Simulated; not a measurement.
# LiYb2I7, PBE: a self-consistent calculation at fixed positions

Program: an electronic-structure code (development build), plane waves with its own PAW datasets. The cell is a known structure type with other elements put in, at an estimated volume. It was generated, and needn't be a real material.

## Input

Lengths are in Å, energies in eV and positions fractional. Keys for the starting density, mixing and convergence are left out.

```yaml
crystal:
  lattice:
    - [8.68887319, 0.0, 0.0]
    - [0.0, 5.61289539, 0.0]
    - [-3.74662437, 0.0, 7.70217722]
  atoms:
    - { symbol: Li, position: [0.5, 0.5, 0.0], spin: 0.6 }
    - { symbol: Yb, position: [0.1922, 0.0, 0.3088], spin: -0.73 }
    - { symbol: Yb, position: [0.8078, 0.0, 0.6912], spin: -0.73 }
    - { symbol: I, position: [0.543, 0.0, 0.329], spin: 0.6 }
    - { symbol: I, position: [0.457, 0.0, 0.671], spin: 0.6 }
    - { symbol: I, position: [0.1674, 0.0, 0.9546], spin: 0.6 }
    - { symbol: I, position: [0.8326, 0.0, 0.0454], spin: 0.6 }
    - { symbol: I, position: [0.2112, 0.5, 0.2932], spin: 0.6 }
    - { symbol: I, position: [0.7888, 0.5, 0.7068], spin: 0.6 }
    - { symbol: I, position: [0.0, 0.8928, 0.5], spin: 0.6 }
kpoints:
  mp_grid: { grid: [3, 3, 3], shift: [0.0, 0.0, 0.5] }
magnetization:
  spin_polarized: true
scf:
  occupations: { method: cold, width: 0.0303 }
  lower_state_search: "off"
hamiltonian:
  pseudopotentials: { kind: paw }
  xc: pbe
total_charge: -1
basis:
  ecutwfc: 420
```

## Result

- Free energy: -80386.9439 eV per cell, -8038.6944 eV per atom (its zero depends on the PAW datasets)
- Valence electrons: 171
- Spin: collinear
- Total spin moment of the cell: about -1.0 μB

Electrons near each atom are the smooth valence density's integral over a sphere (radii in Å: Li 1.40, Yb 1.40, I 1.40). The spheres may overlap, only waves up to 11 Å⁻¹ are summed, and the values aren't ionic charges. The spin moments are the program's own, from other spheres that don't overlap.

| Atom | Electrons | Spin moment, μB |
|---|---|---|
| Li 1 | 2.07 | 0.00 |
| Yb 2 | 22.24 | -0.40 |
| Yb 3 | 22.24 | -0.40 |
| I 4 | 15.23 | -0.02 |
| I 5 | 15.23 | -0.02 |
| I 6 | 15.23 | -0.03 |
| I 7 | 15.23 | -0.03 |
| I 8 | 15.26 | -0.01 |
| I 9 | 15.26 | -0.01 |
| I 10 | 15.25 | -0.04 |

Long-wave Fourier components of the smooth valence density, as its integral over the cell times exp(-iG·r), in electrons:

| h k l | d, Å | Re | Im |
|---|---|---|---|
| 1 0 0 | 7.814 | 21.9 | 0.00 |
| 0 0 1 | 7.702 | -22.5 | 0.00 |
| 1 0 -1 | 7.313 | 55.9 | 0.00 |
| 0 1 0 | 5.613 | 80.0 | 9.01 |
| 1 0 1 | 4.575 | -43.8 | 0.00 |
| 1 1 0 | 4.559 | 7.48 | 8.32 |
| 1 -1 0 | 4.559 | 7.48 | -8.32 |
| 0 1 1 | 4.536 | -6.57 | -8.31 |
| 0 1 -1 | 4.536 | -6.57 | -8.31 |
| 1 1 -1 | 4.453 | 9.79 | -8.25 |
| 1 -1 -1 | 4.453 | 9.79 | 8.25 |
| 2 0 -1 | 4.331 | 23.6 | 0.00 |
| 1 0 -2 | 4.274 | -23.7 | 0.00 |
| 2 0 0 | 3.907 | -26.9 | 0.00 |

This state isn't known to be the ground state.
